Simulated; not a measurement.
# OH2, a composed functional: a self-consistent calculation at fixed positions

Program: an electronic-structure code (development build), plane waves with its own PAW datasets. The system is an isolated atom, molecule or cluster in a periodic box.

## Input

Lengths are in Å, energies in eV and positions fractional. Keys for the starting density, mixing and convergence are left out.

```yaml
crystal:
  lattice:
    - [7.822638, 0.0, 0.0]
    - [0.0, 8.504197, 0.0]
    - [0.0, 0.0, 8.961408]
  atoms:
    - { symbol: O, position: [0.527712489, 0.534848469, 0.518263315], spin: 1.0 }
    - { symbol: H, position: [0.510461497, 0.491797516, 0.419715607] }
    - { symbol: H, position: [0.472287511, 0.465151531, 0.580284393] }
kpoints:
  mp_grid: { grid: [1, 1, 1], shift: [0.0, 0.0, 0.0] }
magnetization:
  spin_polarized: true
scf:
  occupations: { method: methfessel_paxton, width: 0.0365 }
hamiltonian:
  pseudopotentials: { kind: paw }
  xc: { exchange: slater, correlation: lyp }
basis:
  ecutwfc: 420
total_charge: 1
```

## Result

- Free energy: -567.1759 eV per cell, -189.0586 eV per atom (its zero depends on the PAW datasets)
- Energy extrapolated to zero smearing: -567.1759 eV per cell
- Valence electrons: 7
- k-points at the start of the run: 1
- Spin: collinear
- Total spin moment of the cell: about 1.0 μB

Electrons near each atom are the smooth valence density's integral over a sphere (radii in Å: O 0.95, H 0.66). The spheres may overlap, only waves up to 11 Å⁻¹ are summed, and the values aren't ionic charges. The spin moments are the program's own, from other spheres that don't overlap.

| Atom | Electrons | Spin moment, μB |
|---|---|---|
| O 1 | 5.62 | 0.31 |
| H 2 | 0.99 | -0.01 |
| H 3 | 1.12 | 0.00 |

Long-wave Fourier components of the smooth valence density, as its integral over the cell times exp(-iG·r), in electrons:

| h k l | d, Å | Re | Im |
|---|---|---|---|
| 0 0 1 | 8.961 | -6.59 | 0.66 |
| 0 1 0 | 8.504 | -6.57 | 1.10 |
| 1 0 0 | 7.823 | -6.58 | 0.93 |
| 0 1 1 | 6.169 | 6.08 | -1.67 |
| 0 1 -1 | 6.169 | 6.29 | -0.45 |
| 1 0 1 | 5.893 | 6.15 | -1.51 |
| 1 0 -1 | 5.893 | 6.26 | -0.28 |
| 1 1 0 | 5.757 | 5.93 | -1.89 |
| 1 -1 0 | 5.757 | 6.43 | 0.17 |
| 1 1 1 | 4.844 | -5.44 | 2.36 |
| 1 1 -1 | 4.844 | -5.74 | 1.28 |
| 1 -1 1 | 4.844 | -6.11 | 0.44 |
| 1 -1 -1 | 4.844 | -6.02 | -0.77 |
| 0 0 2 | 4.481 | 5.52 | -1.16 |

This state isn't known to be the ground state.
